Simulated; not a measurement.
# Eu2Ni2Ga4, a composed functional: a self-consistent calculation at fixed positions

Program: an electronic-structure code (development build), plane waves with its own PAW datasets. The cell is a known structure type with other elements put in, then strained and with its atoms displaced. It was generated, and needn't be a real material.

## Input

Lengths are in Å, energies in eV and positions fractional. Keys for the starting density, mixing and convergence are left out.

```yaml
crystal:
  lattice:
    - [4.324182, -0.016199, -0.001091]
    - [2.182778, -5.532729, 0.004888]
    - [0.001871, 0.007297, -7.394099]
  atoms:
    - { symbol: Eu, position: [0.459244, 0.117597, 0.247165] }
    - { symbol: Eu, position: [0.56591, 0.865929, 0.742037] }
    - { symbol: Ni, position: [0.277475, 0.433272, 0.74665] }
    - { symbol: Ni, position: [0.720572, 0.552374, 0.254523] }
    - { symbol: Ga, position: [0.157281, 0.677833, 0.451378] }
    - { symbol: Ga, position: [0.84125, 0.327822, 0.933224] }
    - { symbol: Ga, position: [0.84005, 0.315791, 0.554424] }
    - { symbol: Ga, position: [0.175727, 0.672885, 0.063538] }
kpoints:
  mp_grid: { grid: [5, 3, 3], shift: [0.0, 0.0, 0.5] }
magnetization:
  spin_polarized: false
scf:
  occupations: { method: fermi_dirac, width: 0.0519 }
  lower_state_search: "off"
hamiltonian:
  pseudopotentials: { kind: paw }
  xc: { exchange: { rpbe: 0.77, b88: 0.23 }, correlation: lda }
basis:
  ecutwfc: 420
```

## Result

- Free energy: -44746.7357 eV per cell, -5593.3420 eV per atom (its zero depends on the PAW datasets)
- Energy extrapolated to zero smearing: -44746.6343 eV per cell
- Valence electrons: 122
- k-points at the start of the run: 23
- Spin: not polarised

Electrons near each atom are the smooth valence density's integral over a sphere (radii in Å: Eu 1.40, Ni 1.38, Ga 1.40). The spheres may overlap, only waves up to 11 Å⁻¹ are summed, and the values aren't ionic charges.

| Atom | Electrons |
|---|---|
| Eu 1 | 14.70 |
| Eu 2 | 14.74 |
| Ni 3 | 17.56 |
| Ni 4 | 17.53 |
| Ga 5 | 11.96 |
| Ga 6 | 11.95 |
| Ga 7 | 11.97 |
| Ga 8 | 11.92 |

Long-wave Fourier components of the smooth valence density, as its integral over the cell times exp(-iG·r), in electrons:

| h k l | d, Å | Re | Im |
|---|---|---|---|
| 0 0 1 | 7.394 | -2.08 | 0.63 |
| 0 1 0 | 5.524 | -31.6 | -0.54 |
| 0 1 -1 | 4.430 | -7.64 | 0.08 |
| 0 1 1 | 4.421 | 7.24 | -1.05 |
| 1 1 0 | 4.037 | -5.03 | -0.02 |
| 1 0 0 | 4.016 | -6.13 | 1.30 |
| 0 0 2 | 3.697 | -22.6 | -1.64 |
| 1 1 -1 | 3.544 | 7.33 | 1.25 |
| 1 1 1 | 3.543 | -7.02 | -2.10 |
| 1 0 1 | 3.531 | 8.89 | 0.44 |
| 1 0 -1 | 3.528 | -10.4 | -2.29 |
| 0 1 -2 | 3.075 | -1.98 | 2.23 |
| 0 1 2 | 3.070 | 1.71 | -0.28 |
| 1 2 0 | 2.814 | -26.4 | 1.41 |

A later search on this cell and these settings reached a state 1.8 meV per atom lower, so the state above isn't the ground state.
